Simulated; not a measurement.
# S8Ta4Cu2K2, r2SCAN: a self-consistent calculation at fixed positions

Program: an electronic-structure code (development build), plane waves with its own PAW datasets. The cell is a known structure type with other elements put in, then strained and with its atoms displaced. It was generated, and needn't be a real material.

## Input

Lengths are in Å, energies in eV and positions fractional. Keys for the starting density, mixing and convergence are left out.

```yaml
crystal:
  lattice:
    - [3.786222, 0.03124, -0.057014]
    - [1.840262, -6.722629, 0.066002]
    - [0.196005, 0.19206, -13.579143]
  atoms:
    - { symbol: S, position: [0.267023, 0.468298, 0.373353] }
    - { symbol: S, position: [0.724207, 0.517, 0.895256] }
    - { symbol: S, position: [0.774504, 0.516422, 0.612838] }
    - { symbol: S, position: [0.310428, 0.466782, 0.114689] }
    - { symbol: Ta, position: [0.350479, 0.273314, 0.942688] }
    - { symbol: Ta, position: [0.641531, 0.742192, 0.444032] }
    - { symbol: Ta, position: [0.592109, 0.739461, 0.051233] }
    - { symbol: Ta, position: [0.358362, 0.272111, 0.555737] }
    - { symbol: S, position: [0.40742, 0.149506, 0.747532] }
    - { symbol: S, position: [0.529592, 0.883542, 0.243794] }
    - { symbol: S, position: [0.034806, 0.020318, 0.00387] }
    - { symbol: S, position: [0.981468, 0.004355, 0.500427] }
    - { symbol: Cu, position: [0.813784, 0.330029, 0.747985] }
    - { symbol: Cu, position: [0.180819, 0.679562, 0.254445] }
    - { symbol: K, position: [0.081564, 0.787916, 0.75344] }
    - { symbol: K, position: [0.853501, 0.227685, 0.248975] }
kpoints:
  mp_grid: { grid: [5, 3, 2], shift: [0.5, 0.5, 0.5] }
magnetization:
  spin_polarized: false
scf:
  occupations: { method: fermi_dirac }
  lower_state_search: "off"
hamiltonian:
  pseudopotentials: { kind: paw }
  xc: r2scan
basis:
  ecutwfc: 500
```

## Result

- Free energy: -63379.7137 eV per cell, -3961.2321 eV per atom (its zero depends on the PAW datasets)
- Energy extrapolated to zero smearing: -63379.4859 eV per cell
- Valence electrons: 156
- k-points at the start of the run: 15
- Spin: not polarised

Electrons near each atom are the smooth valence density's integral over a sphere (radii in Å: S 1.32, Ta 1.40, Cu 1.40, K 1.40). The spheres may overlap, only waves up to 11 Å⁻¹ are summed, and the values aren't ionic charges.

| Atom | Electrons |
|---|---|
| S 1 | 5.42 |
| S 2 | 5.50 |
| S 3 | 5.47 |
| S 4 | 5.41 |
| Ta 5 | 10.88 |
| Ta 6 | 10.72 |
| Ta 7 | 10.82 |
| Ta 8 | 10.81 |
| S 9 | 5.47 |
| S 10 | 5.42 |
| S 11 | 5.36 |
| S 12 | 5.35 |
| Cu 13 | 18.92 |
| Cu 14 | 18.88 |
| K 15 | 7.85 |
| K 16 | 7.90 |

Long-wave Fourier components of the smooth valence density, as its integral over the cell times exp(-iG·r), in electrons:

| h k l | d, Å | Re | Im |
|---|---|---|---|
| 0 0 1 | 13.571 | 0.18 | -0.37 |
| 0 0 2 | 6.785 | -14.6 | 0.55 |
| 0 1 0 | 6.736 | -20.9 | -2.02 |
| 0 1 -1 | 6.101 | -36.5 | 0.93 |
| 0 1 1 | 5.968 | 35.9 | -1.65 |
| 0 1 -2 | 4.848 | 12.3 | 0.98 |
| 0 1 2 | 4.715 | 8.56 | -0.34 |
| 0 0 3 | 4.524 | 2.97 | 1.34 |
| 0 1 -3 | 3.805 | -6.57 | 1.98 |
| 0 1 3 | 3.708 | 1.34 | -1.17 |
| 1 0 0 | 3.658 | -0.88 | -1.57 |
| 1 1 0 | 3.629 | 8.37 | -1.12 |
| 1 0 1 | 3.564 | -22.7 | 0.32 |
| 1 1 1 | 3.524 | 17.7 | -6.47 |

This state isn't known to be the ground state.
